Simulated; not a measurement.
# SbPdMn, r2SCAN: a self-consistent calculation at fixed positions

Program: an electronic-structure code (development build), plane waves with its own PAW datasets. The cell is a known structure type with other elements put in, then strained and with its atoms displaced. It was generated, and needn't be a real material.

## Input

Lengths are in Å, energies in eV and positions fractional. Keys for the starting density, mixing and convergence are left out.

```yaml
crystal:
  lattice:
    - [-0.036973, 3.055158, 3.128167]
    - [3.079417, -0.034211, 3.125405]
    - [3.0617, 3.034679, -0.016495]
  atoms:
    - { symbol: Sb, position: [0.994587, 0.997756, 0.019414] }
    - { symbol: Pd, position: [0.240034, 0.294788, 0.248246] }
    - { symbol: Mn, position: [0.519142, 0.489668, 0.500645] }
kpoints:
  mp_grid: { grid: [5, 5, 5], shift: [0.5, 0.0, 0.5] }
magnetization:
  spin_polarized: false
scf:
  occupations: { method: fermi_dirac }
  lower_state_search: "off"
hamiltonian:
  pseudopotentials: { kind: paw }
  xc: r2scan
basis:
  ecutwfc: 500
```

## Result

- Free energy: -17386.8676 eV per cell, -5795.6225 eV per atom (its zero depends on the PAW datasets)
- Energy extrapolated to zero smearing: -17386.7534 eV per cell
- Valence electrons: 48
- k-points at the start of the run: 63
- Spin: not polarised

Electrons near each atom are the smooth valence density's integral over a sphere (radii in Å: Sb 1.40, Pd 1.40, Mn 1.40). The spheres may overlap, only waves up to 11 Å⁻¹ are summed, and the values aren't ionic charges.

| Atom | Electrons |
|---|---|
| Sb 1 | 13.16 |
| Pd 2 | 17.56 |
| Mn 3 | 14.19 |

Long-wave Fourier components of the smooth valence density, as its integral over the cell times exp(-iG·r), in electrons:

| h k l | d, Å | Re | Im |
|---|---|---|---|
| 1 0 0 | 3.597 | -0.42 | -11.4 |
| 0 1 0 | 3.593 | -4.99 | -13.3 |
| 0 0 1 | 3.565 | -1.27 | -14.3 |
| 1 1 1 | 3.540 | 1.34 | 12.7 |
| 1 1 0 | 3.135 | 8.03 | 2.47 |
| 0 1 1 | 3.089 | 8.07 | 2.87 |
| 1 0 1 | 3.062 | 7.57 | -2.98 |
| 1 0 -1 | 2.207 | 23.1 | 0.49 |
| 0 1 -1 | 2.195 | 22.7 | -0.98 |
| 1 -1 0 | 2.194 | 22.5 | 1.45 |
| 1 2 1 | 2.193 | 22.1 | -4.29 |
| 2 1 1 | 2.185 | 22.8 | -2.93 |
| 1 1 2 | 2.155 | 22.3 | -3.35 |
| 2 1 0 | 1.888 | -0.48 | 8.25 |

This state isn't known to be the ground state.
